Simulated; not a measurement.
# Nb2B2O8, r2SCAN +U: a self-consistent calculation at fixed positions

Program: an electronic-structure code (development build), plane waves with its own PAW datasets. The cell is strained, with displaced atoms. It was generated, and needn't be a real material.

## Input

Lengths are in Å, energies in eV and positions fractional. Keys for the starting density, mixing and convergence are left out.

```yaml
crystal:
  lattice:
    - [-3.225793, 3.212306, 2.835893]
    - [3.219193, -3.208926, 2.824567]
    - [3.231793, 3.214925, -2.832057]
  atoms:
    - { symbol: Nb, position: [0.881303, 0.127882, 0.758308] }
    - { symbol: Nb, position: [0.096064, 0.852968, 0.236044] }
    - { symbol: B, position: [0.625212, 0.385249, 0.233749] }
    - { symbol: B, position: [0.345644, 0.610819, 0.72381] }
    - { symbol: O, position: [0.256846, 0.201666, 0.089435] }
    - { symbol: O, position: [0.202501, 0.637755, 0.927833] }
    - { symbol: O, position: [0.640608, 0.235082, 0.45141] }
    - { symbol: O, position: [0.222527, 0.271994, 0.601123] }
    - { symbol: O, position: [0.715223, 0.819016, 0.935315] }
    - { symbol: O, position: [0.793851, 0.718577, 0.431675] }
    - { symbol: O, position: [0.371064, 0.776468, 0.59185] }
    - { symbol: O, position: [0.810006, 0.394925, 0.082999] }
kpoints:
  mp_grid: { grid: [4, 4, 4], shift: [0.5, 0.0, 0.0] }
magnetization:
  spin_polarized: false
scf:
  occupations: { method: fermi_dirac }
  lower_state_search: "off"
hamiltonian:
  pseudopotentials: { kind: paw }
  xc: r2scan
  hubbard:
    projectors: all-electron-ortho-atomic
    sites: [{ species: Nb, l: d, u_eff: 3.23 }]
basis:
  ecutwfc: 500
```

## Result

- Free energy: -13992.4948 eV per cell, -1166.0412 eV per atom (its zero depends on the PAW datasets)
- Energy extrapolated to zero smearing: -13992.4948 eV per cell
- Valence electrons: 80
- k-points at the start of the run: 32
- Spin: not polarised

Electrons near each atom are the smooth valence density's integral over a sphere (radii in Å: Nb 1.40, B 1.15, O 0.95). The spheres may overlap, only waves up to 11 Å⁻¹ are summed, and the values aren't ionic charges.

| Atom | Electrons |
|---|---|
| Nb 1 | 11.18 |
| Nb 2 | 11.24 |
| B 3 | 4.56 |
| B 4 | 5.41 |
| O 5 | 5.84 |
| O 6 | 5.85 |
| O 7 | 5.75 |
| O 8 | 5.86 |
| O 9 | 5.83 |
| O 10 | 5.90 |
| O 11 | 6.04 |
| O 12 | 5.96 |

Eigenvalues of the Hubbard occupation matrices (for one spin):

- Nb 1 4d: 0.23 0.25 0.29 0.29 0.32
- Nb 2 4d: 0.23 0.26 0.28 0.30 0.32

Long-wave Fourier components of the smooth valence density, as the integral over the cell of the density times exp(-iG·r), in electrons:

| h k l | d, Å | Re | Im |
|---|---|---|---|
| 0 0 1 | 4.557 | 1.22 | 1.25 |
| 1 -1 0 | 4.549 | 1.28 | 0.07 |
| 1 0 -1 | 4.260 | 6.89 | 1.26 |
| 1 0 0 | 4.250 | 8.79 | 0.62 |
| 0 1 0 | 4.250 | 4.45 | 1.13 |
| 0 1 -1 | 4.245 | -5.89 | -0.57 |
| 1 -1 -1 | 3.225 | 23.6 | 2.52 |
| 1 -1 1 | 3.214 | -24.6 | 0.22 |
| 1 1 -1 | 2.830 | -1.63 | -1.51 |
| 1 0 -2 | 2.572 | 3.60 | 2.27 |
| 2 -1 -1 | 2.570 | -2.76 | -0.02 |
| 0 1 1 | 2.569 | 0.03 | 2.06 |
| 1 0 1 | 2.566 | 6.21 | -2.40 |
| 0 1 -2 | 2.566 | 2.85 | 0.32 |

This state isn't known to be the ground state.
